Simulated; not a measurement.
# TiS2Li, a composed functional: a self-consistent calculation at fixed positions

Program: an electronic-structure code (development build), plane waves with its own PAW datasets. The cell matches entry 1508368 of the Crystallography Open Database, at 1.033 times its volume per atom.

## Input

Lengths are in Å, energies in eV and positions fractional. Keys for the starting density, mixing and convergence are left out.

```yaml
crystal:
  lattice:
    - [3.44534564, 0.0, 0.0]
    - [-1.72267282, 2.9837589, 0.0]
    - [0.0, 0.0, 5.7615189]
  atoms:
    - { symbol: Ti, position: [0.0, 0.0, 0.0], spin: 1.0 }
    - { symbol: S, position: [0.3333, 0.6667, 0.25], spin: 0.0 }
    - { symbol: S, position: [0.6667, 0.3333, 0.75], spin: 0.0 }
    - { symbol: Li, position: [0.0, 0.0, 0.5], spin: 0.0 }
kpoints:
  mp_grid: { grid: [6, 6, 3], shift: [0, 0, 0] }
magnetization:
  spin_polarized: true
scf:
  occupations: { method: fermi_dirac, width: 0.0461 }
hamiltonian:
  pseudopotentials: { kind: paw }
  xc: { preset: r2scan0, exx: 0.198 }
basis:
  ecutwfc: 500
```

## Result

- Free energy: -4526.2136 eV per cell, -1131.5534 eV per atom (its zero depends on the PAW datasets)
- Energy extrapolated to zero smearing: -4526.2136 eV per cell
- Valence electrons: 27
- k-points at the start of the run: 34
- Spin: collinear
- Total spin moment of the cell: about 1.0 μB

Electrons near each atom are the smooth valence density's integral over a sphere (radii in Å: Ti 1.40, S 1.32, Li 1.40). The spheres may overlap, only waves up to 11 Å⁻¹ are summed, and the values aren't ionic charges. The spin moments are the program's own, from other spheres that don't overlap.

| Atom | Electrons | Spin moment, μB |
|---|---|---|
| Ti 1 | 11.02 | 0.77 |
| S 2 | 5.57 | 0.00 |
| S 3 | 5.57 | 0.00 |
| Li 4 | 3.12 | 0.00 |

Long-wave Fourier components of the smooth valence density, as its integral over the cell times exp(-iG·r), in electrons:

| h k l | d, Å | Re | Im |
|---|---|---|---|
| 0 0 1 | 5.761 | 7.62 | 0.00 |
| 0 1 0 | 2.984 | 6.44 | 0.00 |
| 1 0 0 | 2.984 | 6.44 | 0.00 |
| 1 -1 0 | 2.984 | 6.44 | 0.00 |
| 0 0 2 | 2.881 | 3.72 | 0.00 |
| 0 1 1 | 2.650 | 8.41 | 0.00 |
| 0 1 -1 | 2.650 | 1.13 | 0.00 |
| 1 0 1 | 2.650 | 1.13 | 0.00 |
| 1 0 -1 | 2.650 | 8.41 | 0.00 |
| 1 -1 1 | 2.650 | 8.41 | 0.00 |
| 1 -1 -1 | 2.650 | 1.13 | 0.00 |
| 0 1 2 | 2.072 | 7.49 | 0.00 |
| 0 1 -2 | 2.072 | 7.32 | 0.00 |
| 1 0 2 | 2.072 | 7.32 | 0.00 |

This state isn't known to be the ground state. A hybrid can settle in a wrong state on a partly filled d or f shell, so these values are doubtful.
